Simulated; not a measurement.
# SnCl6Tl2, a composed functional: a self-consistent calculation at fixed positions

Program: an electronic-structure code (development build), plane waves with its own PAW datasets. The cell is a crystal's, with a point defect. It was generated, and needn't be a real material.

## Input

Lengths are in Å, energies in eV and positions fractional. Keys for the starting density, mixing and convergence are left out.

```yaml
crystal:
  lattice:
    - [-0.119242, 4.973487, 5.00257]
    - [4.774323, -0.069159, 4.952486]
    - [4.830155, 4.979236, -0.124991]
  atoms:
    - { symbol: Sn, position: [0.00909, 0.001268, 0.029168] }
    - { symbol: Cl, position: [0.284689, 0.241044, 0.231234] }
    - { symbol: Tl, position: [0.716893, 0.77456, 0.783577] }
    - { symbol: Cl, position: [0.713239, 0.22201, 0.249611] }
    - { symbol: Cl, position: [0.283603, 0.783304, 0.218744] }
    - { symbol: Cl, position: [0.254564, 0.75054, 0.775591] }
    - { symbol: Cl, position: [0.696321, 0.22882, 0.771364] }
    - { symbol: Tl, position: [0.263341, 0.23257, 0.77805] }
    - { symbol: Cl, position: [0.719294, 0.7478, 0.241053] }
kpoints:
  mp_grid: { grid: [3, 3, 3], shift: [0.5, 0.5, 0.0] }
magnetization:
  spin_polarized: false
scf:
  occupations: { method: fermi_dirac }
  lower_state_search: "off"
hamiltonian:
  pseudopotentials: { kind: paw }
  xc: { exchange: r2scan, correlation: pbesol }
basis:
  ecutwfc: 500
```

## Result

- Free energy: -35517.8646 eV per cell, -3946.4294 eV per atom (its zero depends on the PAW datasets)
- Energy extrapolated to zero smearing: -35517.8047 eV per cell
- Valence electrons: 82
- k-points at the start of the run: 14
- Spin: not polarised

Electrons near each atom are the smooth valence density's integral over a sphere (radii in Å: Sn 1.40, Cl 1.28, Tl 1.40). The spheres may overlap, only waves up to 11 Å⁻¹ are summed, and the values aren't ionic charges.

| Atom | Electrons |
|---|---|
| Sn 1 | 12.39 |
| Cl 2 | 6.12 |
| Tl 3 | 11.11 |
| Cl 4 | 6.30 |
| Cl 5 | 6.26 |
| Cl 6 | 6.21 |
| Cl 7 | 6.16 |
| Tl 8 | 11.22 |
| Cl 9 | 6.17 |

Long-wave Fourier components of the smooth valence density, as its integral over the cell times exp(-iG·r), in electrons:

| h k l | d, Å | Re | Im |
|---|---|---|---|
| 0 0 1 | 5.808 | 19.3 | 6.65 |
| 1 0 0 | 5.802 | 1.43 | -1.12 |
| 0 1 0 | 5.721 | 17.6 | -0.20 |
| 1 1 1 | 5.617 | 6.83 | -11.3 |
| 1 1 0 | 5.037 | 0.56 | 0.35 |
| 1 0 1 | 5.010 | 9.68 | -4.13 |
| 0 1 1 | 4.859 | 11.2 | 0.18 |
| 0 1 -1 | 3.580 | 9.74 | 1.55 |
| 1 0 -1 | 3.561 | 7.49 | 0.30 |
| 2 1 1 | 3.526 | 9.41 | -2.98 |
| 1 -1 0 | 3.511 | 15.7 | -0.54 |
| 1 1 2 | 3.465 | 15.2 | -8.48 |
| 1 2 1 | 3.437 | 8.32 | -6.79 |
| 1 1 -1 | 3.066 | 7.55 | 7.30 |

This state isn't known to be the ground state.
